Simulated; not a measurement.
# InH3C3O3, B3LYP: a self-consistent calculation at fixed positions

Program: an electronic-structure code (development build), plane waves with its own PAW datasets. The system is an isolated atom, molecule or cluster in a periodic box.

## Input

Lengths are in Å, energies in eV and positions fractional. Keys for the starting density, mixing and convergence are left out.

```yaml
crystal:
  lattice:
    - [18.39497, 0.0, 0.0]
    - [0.0, 18.39497, 0.0]
    - [0.0, 0.0, 18.39497]
  atoms:
    - { symbol: In, position: [0.5, 0.5, 0.5] }
    - { symbol: H, position: [0.592252078, 0.5, 0.5] }
    - { symbol: H, position: [0.5, 0.592252078, 0.5] }
    - { symbol: H, position: [0.407747922, 0.5, 0.5] }
    - { symbol: C, position: [0.5, 0.382496053, 0.5] }
    - { symbol: O, position: [0.5, 0.319978961, 0.5] }
    - { symbol: C, position: [0.5, 0.5, 0.617503947] }
    - { symbol: O, position: [0.5, 0.5, 0.680021039] }
    - { symbol: C, position: [0.5, 0.5, 0.382496053] }
    - { symbol: O, position: [0.5, 0.5, 0.319978961] }
kpoints:
  mp_grid: { grid: [1, 1, 1], shift: [0, 0, 0] }
magnetization:
  spin_polarized: false
scf:
  occupations: { method: fermi_dirac }
hamiltonian:
  pseudopotentials: { kind: paw }
  xc: b3lyp
basis:
  ecutwfc: 420
```

## Result

- Free energy: -8114.9873 eV per cell, -811.4987 eV per atom (its zero depends on the PAW datasets)
- Valence electrons: 46
- k-points at the start of the run: 1
- Spin: not polarised

Electrons near each atom are the smooth valence density's integral over a sphere (radii in Å: In 1.40, H 0.66, C 1.06, O 0.95). The spheres may overlap, only waves up to 11 Å⁻¹ are summed, and the values aren't ionic charges.

| Atom | Electrons |
|---|---|
| In 1 | 12.14 |
| H 2 | 0.69 |
| H 3 | 0.68 |
| H 4 | 0.69 |
| C 5 | 4.73 |
| O 6 | 5.95 |
| C 7 | 4.73 |
| O 8 | 5.96 |
| C 9 | 4.73 |
| O 10 | 5.96 |

Long-wave Fourier components of the smooth valence density, as its integral over the cell times exp(-iG·r), in electrons:

| h k l | d, Å | Re | Im |
|---|---|---|---|
| 0 0 1 | 18.395 | -36.5 | 0.00 |
| 0 1 0 | 18.395 | -40.8 | -7.25 |
| 1 0 0 | 18.395 | -45.0 | 0.00 |
| 0 1 1 | 13.007 | 31.4 | 7.17 |
| 0 1 -1 | 13.007 | 31.4 | 7.17 |
| 1 0 1 | 13.007 | 35.6 | 0.00 |
| 1 0 -1 | 13.007 | 35.6 | 0.00 |
| 1 1 0 | 13.007 | 39.8 | 7.17 |
| 1 -1 0 | 13.007 | 39.8 | -7.17 |
| 1 1 1 | 10.620 | -30.6 | -7.09 |
| 1 1 -1 | 10.620 | -30.6 | -7.09 |
| 1 -1 1 | 10.620 | -30.6 | 7.09 |
| 1 -1 -1 | 10.620 | -30.6 | 7.09 |
| 0 0 2 | 9.197 | 18.1 | 0.00 |

This state isn't known to be the ground state.
